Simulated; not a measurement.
# OH, HSE06: a self-consistent calculation at fixed positions

Program: an electronic-structure code (development build), plane waves with its own PAW datasets. The system is an isolated atom, molecule or cluster in a periodic box.

## Input

Lengths are in Å, energies in eV and positions fractional. Keys for the starting density, mixing and convergence are left out.

```yaml
crystal:
  lattice:
    - [8.674282, 0.0, 0.0]
    - [0.0, 8.936901, 0.0]
    - [0.0, 0.0, 8.376121]
  atoms:
    - { symbol: O, position: [0.46362636, 0.534019675, 0.48300271], spin: 1.0 }
    - { symbol: H, position: [0.53637364, 0.465980325, 0.51699729] }
kpoints:
  mp_grid: { grid: [1, 1, 1], shift: [0, 0, 0] }
magnetization:
  spin_polarized: true
scf:
  occupations: { method: gaussian, width: 0.1016 }
hamiltonian:
  pseudopotentials: { kind: paw }
  xc: hse06
basis:
  ecutwfc: 420
```

## Result

- Free energy: -580.1146 eV per cell, -290.0573 eV per atom (its zero depends on the PAW datasets)
- Valence electrons: 7
- k-points at the start of the run: 1
- Spin: collinear
- Total spin moment of the cell: about 1.0 μB

Electrons near each atom are the smooth valence density's integral over a sphere (radii in Å: O 0.95, H 0.66). The spheres may overlap, only waves up to 11 Å⁻¹ are summed, and the values aren't ionic charges. The spin moments are the program's own, from other spheres that don't overlap.

| Atom | Electrons | Spin moment, μB |
|---|---|---|
| O 1 | 5.56 | 0.28 |
| H 2 | 1.18 | 0.00 |

Long-wave Fourier components of the smooth valence density, as its integral over the cell times exp(-iG·r), in electrons:

| h k l | d, Å | Re | Im |
|---|---|---|---|
| 0 1 0 | 8.937 | -6.53 | 1.16 |
| 1 0 0 | 8.674 | -6.50 | -1.24 |
| 0 0 1 | 8.376 | -6.65 | -0.58 |
| 1 1 0 | 6.224 | 6.33 | 0.08 |
| 1 -1 0 | 6.224 | 5.80 | 2.24 |
| 0 1 1 | 6.112 | 6.37 | -0.56 |
| 0 1 -1 | 6.112 | 6.06 | -1.64 |
| 1 0 1 | 6.026 | 6.02 | 1.71 |
| 1 0 -1 | 6.026 | 6.34 | 0.63 |
| 1 1 1 | 4.996 | -6.02 | -0.60 |
| 1 1 -1 | 4.996 | -6.04 | 0.46 |
| 1 -1 1 | 4.996 | -5.23 | -2.60 |
| 1 -1 -1 | 4.996 | -5.82 | -1.65 |
| 0 2 0 | 4.468 | 5.33 | -1.97 |

This state isn't known to be the ground state.
